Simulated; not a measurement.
# C4O8, r2SCAN: a self-consistent calculation at fixed positions

Program: an electronic-structure code (development build), plane waves with its own PAW datasets. The cell matches entry 1010498 of the Crystallography Open Database, at 0.983 times its volume per atom.

## Input

Lengths are in Å, energies in eV and positions fractional. Keys for the starting density, mixing and convergence are left out.

```yaml
crystal:
  lattice:
    - [5.58739822, 0.0, 0.0]
    - [0.0, 5.58739822, 0.0]
    - [0.0, 0.0, 5.58739822]
  atoms:
    - { symbol: C, position: [0.0, 0.0, 0.0] }
    - { symbol: C, position: [0.5, 0.0, 0.5] }
    - { symbol: C, position: [0.5, 0.5, 0.0] }
    - { symbol: C, position: [0.0, 0.5, 0.5] }
    - { symbol: O, position: [0.113, 0.113, 0.113] }
    - { symbol: O, position: [0.387, 0.887, 0.613] }
    - { symbol: O, position: [0.613, 0.387, 0.887] }
    - { symbol: O, position: [0.887, 0.613, 0.387] }
    - { symbol: O, position: [0.887, 0.887, 0.887] }
    - { symbol: O, position: [0.613, 0.113, 0.387] }
    - { symbol: O, position: [0.387, 0.613, 0.113] }
    - { symbol: O, position: [0.113, 0.387, 0.613] }
kpoints:
  mp_grid: { grid: [3, 3, 3], shift: [0.5, 0.5, 0.5] }
magnetization:
  spin_polarized: false
scf:
  occupations: { method: cold, width: 0.1501 }
  lower_state_search: "off"
hamiltonian:
  pseudopotentials: { kind: paw }
  xc: r2scan
basis:
  ecutwfc: 500
```

## Result

- Free energy: -5548.6592 eV per cell, -462.3883 eV per atom (its zero depends on the PAW datasets)
- Energy extrapolated to zero smearing: -5548.6592 eV per cell
- Valence electrons: 64
- k-points at the start of the run: 4
- Spin: not polarised

Electrons near each atom are the smooth valence density's integral over a sphere (radii in Å: C 1.06, O 0.95). The spheres may overlap, only waves up to 11 Å⁻¹ are summed, and the values aren't ionic charges.

| Atom | Electrons |
|---|---|
| C 1 | 6.78 |
| C 2 | 6.78 |
| C 3 | 6.78 |
| C 4 | 6.78 |
| O 5 | 6.19 |
| O 6 | 6.19 |
| O 7 | 6.19 |
| O 8 | 6.19 |
| O 9 | 6.19 |
| O 10 | 6.19 |
| O 11 | 6.19 |
| O 12 | 6.19 |

Long-wave Fourier components of the smooth valence density, as its integral over the cell times exp(-iG·r), in electrons:

| h k l | d, Å | Re | Im |
|---|---|---|---|
| 1 1 1 | 3.226 | 24.8 | 0.00 |
| 1 1 -1 | 3.226 | 24.8 | 0.00 |
| 1 -1 1 | 3.226 | 24.8 | 0.00 |
| 1 -1 -1 | 3.226 | 24.8 | 0.00 |
| 0 0 2 | 2.794 | 12.6 | 0.00 |
| 0 2 0 | 2.794 | 12.6 | 0.00 |
| 2 0 0 | 2.794 | 12.6 | 0.00 |
| 0 2 1 | 2.499 | -20.1 | 0.00 |
| 0 2 -1 | 2.499 | 20.1 | 0.00 |
| 1 0 2 | 2.499 | -20.1 | 0.00 |
| 1 0 -2 | 2.499 | 20.1 | 0.00 |
| 2 1 0 | 2.499 | -20.1 | 0.00 |
| 2 -1 0 | 2.499 | 20.1 | 0.00 |
| 1 2 1 | 2.281 | -14.0 | 0.00 |

This state isn't known to be the ground state.
